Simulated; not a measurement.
# O6Cr2, PBE: a self-consistent calculation at fixed positions

Program: an electronic-structure code (development build), plane waves with its own PAW datasets. The cell is strained, with displaced atoms. It was generated, and needn't be a real material.

## Input

Lengths are in Å, energies in eV and positions fractional. Keys for the starting density, mixing and convergence are left out.

```yaml
crystal:
  lattice:
    - [2.43443933, 4.38217834, 0.01860585]
    - [2.4455856, -4.38841644, -0.00858783]
    - [-0.01201367, -0.01825094, -5.88365289]
  atoms:
    - { symbol: O, position: [0.12725061, 0.44722779, 0.75149356] }
    - { symbol: O, position: [0.45630641, 0.14665407, 0.25333942] }
    - { symbol: Cr, position: [0.90018475, 0.1003895, 0.74671927] }
    - { symbol: Cr, position: [0.08649176, 0.86815838, 0.25628466] }
    - { symbol: O, position: [0.86991908, 0.87283737, 0.99555403] }
    - { symbol: O, position: [0.84807796, 0.88054952, 0.50703314] }
    - { symbol: O, position: [0.66813175, 0.2074602, 0.7489022] }
    - { symbol: O, position: [0.21214146, 0.65564043, 0.25239034] }
kpoints:
  mp_grid: { grid: [4, 4, 3], shift: [0.5, 0.5, 0.5] }
magnetization:
  spin_polarized: false
scf:
  occupations: { method: fermi_dirac }
  lower_state_search: "off"
hamiltonian:
  pseudopotentials: { kind: paw }
  xc: pbe
basis:
  ecutwfc: 420
```

## Result

- Free energy: -10154.4911 eV per cell, -1269.3114 eV per atom (its zero depends on the PAW datasets)
- Energy extrapolated to zero smearing: -10154.4875 eV per cell
- Valence electrons: 64
- k-points at the start of the run: 24
- Spin: not polarised

Electrons near each atom are the smooth valence density's integral over a sphere (radii in Å: O 0.95, Cr 1.40). The spheres may overlap, only waves up to 11 Å⁻¹ are summed, and the values aren't ionic charges.

| Atom | Electrons |
|---|---|
| O 1 | 5.82 |
| O 2 | 5.58 |
| Cr 3 | 17.25 |
| Cr 4 | 16.04 |
| O 5 | 5.63 |
| O 6 | 5.67 |
| O 7 | 5.78 |
| O 8 | 5.78 |

Long-wave Fourier components of the smooth valence density, as its integral over the cell times exp(-iG·r), in electrons:

| h k l | d, Å | Re | Im |
|---|---|---|---|
| 0 0 1 | 5.883 | -0.89 | 0.47 |
| 1 -1 0 | 4.385 | 1.94 | 1.29 |
| 0 1 0 | 4.269 | 20.3 | 2.35 |
| 1 0 0 | 4.260 | 21.9 | 3.21 |
| 1 -1 -1 | 3.526 | 25.4 | -1.60 |
| 1 -1 1 | 3.506 | -25.2 | 0.37 |
| 1 0 -1 | 3.461 | 18.1 | -4.53 |
| 0 1 -1 | 3.456 | -19.8 | 2.02 |
| 0 1 1 | 3.454 | 18.5 | -1.92 |
| 1 0 1 | 3.439 | -17.7 | 3.91 |
| 0 0 2 | 2.942 | -26.7 | 0.51 |
| 1 -2 0 | 2.511 | 3.96 | -12.2 |
| 2 -1 0 | 2.505 | 3.53 | 14.8 |
| 1 -1 -2 | 2.450 | 12.7 | 1.00 |

This state isn't known to be the ground state.
